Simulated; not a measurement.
# Pt4Bi8, r2SCAN: a self-consistent calculation at fixed positions

Program: an electronic-structure code (development build), plane waves with its own PAW datasets. The cell is a slab in vacuum. It was generated, and needn't be a real material.

## Input

Lengths are in Å, energies in eV and positions fractional. Keys for the starting density, mixing and convergence are left out.

```yaml
crystal:
  lattice:
    - [6.511256, 0.0, 0.0]
    - [-0.039098, 6.767117, 0.0]
    - [0.0, 0.0, 23.0776244]
  atoms:
    - { symbol: Pt, position: [0.983158, 0.003085, 0.37491316] }
    - { symbol: Pt, position: [0.984714, 0.511348, 0.51951765] }
    - { symbol: Pt, position: [0.467153, 0.008085, 0.51922534] }
    - { symbol: Pt, position: [0.49237, 0.50612, 0.36832214] }
    - { symbol: Bi, position: [0.360848, 0.362818, 0.484681] }
    - { symbol: Bi, position: [0.629323, 0.869558, 0.40587964] }
    - { symbol: Bi, position: [0.105705, 0.63286, 0.63167786] }
    - { symbol: Bi, position: [0.864235, 0.13333, 0.55502233] }
    - { symbol: Bi, position: [0.609363, 0.61592, 0.55907113] }
    - { symbol: Bi, position: [0.358018, 0.117786, 0.62670415] }
    - { symbol: Bi, position: [0.882801, 0.364568, 0.41416621] }
    - { symbol: Bi, position: [0.121521, 0.865703, 0.47228953] }
kpoints:
  mp_grid: { grid: [3, 3, 1], shift: [0.0, 0.5, 0.0] }
magnetization:
  spin_polarized: false
scf:
  occupations: { method: fermi_dirac }
  lower_state_search: "off"
hamiltonian:
  pseudopotentials: { kind: paw }
  xc: r2scan
efield:
  axis: 3
  dipole_correction: true
  amplitude: 0.133
basis:
  ecutwfc: 500
```

## Result

- Free energy: -149431.2432 eV per cell, -12452.6036 eV per atom (its zero depends on the PAW datasets)
- Energy extrapolated to zero smearing: -149431.1465 eV per cell
- Valence electrons: 192
- k-points at the start of the run: 5
- Spin: not polarised

Electrons near each atom are the smooth valence density's integral over a sphere (radii in Å: Pt 1.40, Bi 1.40). The spheres may overlap, only waves up to 11 Å⁻¹ are summed, and the values aren't ionic charges.

| Atom | Electrons |
|---|---|
| Pt 1 | 17.02 |
| Pt 2 | 17.13 |
| Pt 3 | 17.12 |
| Pt 4 | 16.78 |
| Bi 5 | 12.89 |
| Bi 6 | 12.81 |
| Bi 7 | 12.69 |
| Bi 8 | 12.79 |
| Bi 9 | 12.83 |
| Bi 10 | 12.72 |
| Bi 11 | 12.79 |
| Bi 12 | 12.92 |

Long-wave Fourier components of the smooth valence density, as its integral over the cell times exp(-iG·r), in electrons:

| h k l | d, Å | Re | Im |
|---|---|---|---|
| 0 0 1 | 23.078 | -162 | -9.46 |
| 0 0 2 | 11.539 | 91.6 | 12.5 |
| 0 0 3 | 7.692 | -19.6 | -6.05 |
| 0 1 0 | 6.767 | 0.32 | 0.12 |
| 1 0 0 | 6.511 | 2.43 | -1.71 |
| 0 1 1 | 6.494 | -0.01 | -0.07 |
| 0 1 -1 | 6.494 | -1.04 | 1.68 |
| 1 0 1 | 6.266 | 12.2 | 0.94 |
| 1 0 -1 | 6.266 | -16.8 | -0.59 |
| 0 1 2 | 5.837 | -0.64 | -0.76 |
| 0 1 -2 | 5.837 | 1.83 | -4.87 |
| 0 0 4 | 5.769 | -19.2 | -7.70 |
| 1 0 2 | 5.671 | -16.1 | 2.95 |
| 1 0 -2 | 5.671 | 19.8 | 1.21 |

This state isn't known to be the ground state.
